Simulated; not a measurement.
# Lu4S8Y2, r2SCAN: a self-consistent calculation at fixed positions

Program: an electronic-structure code (development build), plane waves with its own PAW datasets. The cell is a known structure type with other elements put in, then strained and with its atoms displaced. It was generated, and needn't be a real material.

## Input

Lengths are in Å, energies in eV and positions fractional. Keys for the starting density, mixing and convergence are left out.

```yaml
crystal:
  lattice:
    - [0.211461, 5.527721, 5.51354]
    - [5.656217, -0.027856, 5.752856]
    - [5.594867, 5.705686, 0.033495]
  atoms:
    - { symbol: Lu, position: [0.614198, 0.630109, 0.637646] }
    - { symbol: Lu, position: [0.127343, 0.62707, 0.604675] }
    - { symbol: Lu, position: [0.640386, 0.610784, 0.097893] }
    - { symbol: Lu, position: [0.629034, 0.111142, 0.628118] }
    - { symbol: S, position: [0.371869, 0.371434, 0.365644] }
    - { symbol: S, position: [0.393995, 0.874735, 0.868588] }
    - { symbol: S, position: [0.388512, 0.363835, 0.872452] }
    - { symbol: S, position: [0.912439, 0.357813, 0.878501] }
    - { symbol: S, position: [0.848778, 0.393781, 0.387171] }
    - { symbol: S, position: [0.882167, 0.860421, 0.891345] }
    - { symbol: S, position: [0.350307, 0.88536, 0.399066] }
    - { symbol: S, position: [0.87353, 0.861331, 0.370173] }
    - { symbol: "Y", position: [0.984141, 0.01588, 0.009186] }
    - { symbol: "Y", position: [0.246759, 0.257454, 0.241762] }
kpoints:
  mp_grid: { grid: [3, 3, 3], shift: [0.0, 0.0, 0.0] }
magnetization:
  spin_polarized: false
scf:
  occupations: { method: fermi_dirac }
  lower_state_search: "off"
hamiltonian:
  pseudopotentials: { kind: paw }
  xc: r2scan
basis:
  ecutwfc: 500
```

## Result

- Free energy: -73967.8066 eV per cell, -5283.4148 eV per atom (its zero depends on the PAW datasets)
- Energy extrapolated to zero smearing: -73967.6937 eV per cell
- Valence electrons: 170
- k-points at the start of the run: 14
- Spin: not polarised

Electrons near each atom are the smooth valence density's integral over a sphere (radii in Å: Lu 1.40, S 1.32, Y 1.40). The spheres may overlap, only waves up to 11 Å⁻¹ are summed, and the values aren't ionic charges.

| Atom | Electrons |
|---|---|
| Lu 1 | 22.78 |
| Lu 2 | 22.77 |
| Lu 3 | 22.78 |
| Lu 4 | 22.73 |
| S 5 | 5.51 |
| S 6 | 5.54 |
| S 7 | 5.50 |
| S 8 | 5.60 |
| S 9 | 5.49 |
| S 10 | 5.43 |
| S 11 | 5.44 |
| S 12 | 5.54 |
| Y 13 | 9.31 |
| Y 14 | 9.23 |

Long-wave Fourier components of the smooth valence density, as its integral over the cell times exp(-iG·r), in electrons:

| h k l | d, Å | Re | Im |
|---|---|---|---|
| 0 1 0 | 6.576 | -22.7 | 22.9 |
| 1 1 1 | 6.536 | -16.9 | -28.0 |
| 0 0 1 | 6.479 | -20.4 | 24.9 |
| 1 0 0 | 6.210 | -21.6 | 23.8 |
| 1 0 1 | 5.626 | -3.85 | -0.55 |
| 1 1 0 | 5.608 | -1.51 | 0.26 |
| 0 1 1 | 5.513 | -6.36 | -1.78 |
| 0 1 -1 | 4.049 | 13.7 | -4.32 |
| 1 2 1 | 4.033 | 13.2 | 4.64 |
| 1 1 2 | 3.995 | 14.3 | -2.17 |
| 2 1 1 | 3.899 | 13.3 | -0.66 |
| 1 -1 0 | 3.883 | 13.4 | 0.76 |
| 1 0 -1 | 3.837 | 13.8 | 12.0 |
| 1 2 0 | 3.452 | 28.4 | 34.4 |

This state isn't known to be the ground state.
